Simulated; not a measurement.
# Sb4Th2, r2SCAN: a self-consistent calculation at fixed positions

Program: an electronic-structure code (development build), plane waves with its own PAW datasets. The cell matches entry 2310577 of the Crystallography Open Database, at 0.983 times its volume per atom.

## Input

Lengths are in Å, energies in eV and positions fractional. Keys for the starting density, mixing and convergence are left out.

```yaml
crystal:
  lattice:
    - [4.328832, 0.0, 0.0]
    - [0.0, 4.328832, 0.0]
    - [0.0, 0.0, 9.121078]
  atoms:
    - { symbol: Sb, position: [0.0, 0.0, 0.0] }
    - { symbol: Sb, position: [0.5, 0.5, 0.0] }
    - { symbol: Th, position: [0.0, 0.5, 0.275] }
    - { symbol: Th, position: [0.5, 0.0, 0.725] }
    - { symbol: Sb, position: [0.0, 0.5, 0.637] }
    - { symbol: Sb, position: [0.5, 0.0, 0.363] }
kpoints:
  mp_grid: { grid: [4, 4, 2], shift: [0.0, 0.0, 0.0] }
magnetization:
  spin_polarized: false
scf:
  occupations: { method: methfessel_paxton, width: 0.0388 }
  lower_state_search: "off"
hamiltonian:
  pseudopotentials: { kind: paw }
  xc: r2scan
basis:
  ecutwfc: 500
```

## Result

- Free energy: -52491.0990 eV per cell, -8748.5165 eV per atom (its zero depends on the PAW datasets)
- Energy extrapolated to zero smearing: -52491.0993 eV per cell
- Valence electrons: 84
- k-points at the start of the run: 12
- Spin: not polarised

Electrons near each atom are the smooth valence density's integral over a sphere (radii in Å: Sb 1.40, Th 1.40). The spheres may overlap, only waves up to 11 Å⁻¹ are summed, and the values aren't ionic charges.

| Atom | Electrons |
|---|---|
| Sb 1 | 13.18 |
| Sb 2 | 13.18 |
| Th 3 | 8.52 |
| Th 4 | 8.52 |
| Sb 5 | 13.32 |
| Sb 6 | 13.32 |

Long-wave Fourier components of the smooth valence density, as its integral over the cell times exp(-iG·r), in electrons:

| h k l | d, Å | Re | Im |
|---|---|---|---|
| 0 0 1 | 9.121 | 6.38 | 0.00 |
| 0 0 2 | 4.561 | 6.28 | 0.00 |
| 0 1 1 | 3.911 | 0.00 | -4.88 |
| 0 1 -1 | 3.911 | 0.00 | 4.88 |
| 1 0 1 | 3.911 | 0.00 | 4.88 |
| 1 0 -1 | 3.911 | 0.00 | -4.88 |
| 0 1 2 | 3.140 | 0.00 | 15.9 |
| 0 1 -2 | 3.140 | 0.00 | -15.9 |
| 1 0 2 | 3.140 | 0.00 | -15.9 |
| 1 0 -2 | 3.140 | 0.00 | 15.9 |
| 1 1 0 | 3.061 | -7.79 | 0.00 |
| 1 -1 0 | 3.061 | -7.79 | 0.00 |
| 0 0 3 | 3.040 | 36.5 | 0.00 |
| 1 1 1 | 2.902 | 29.6 | 0.00 |

This state isn't known to be the ground state.
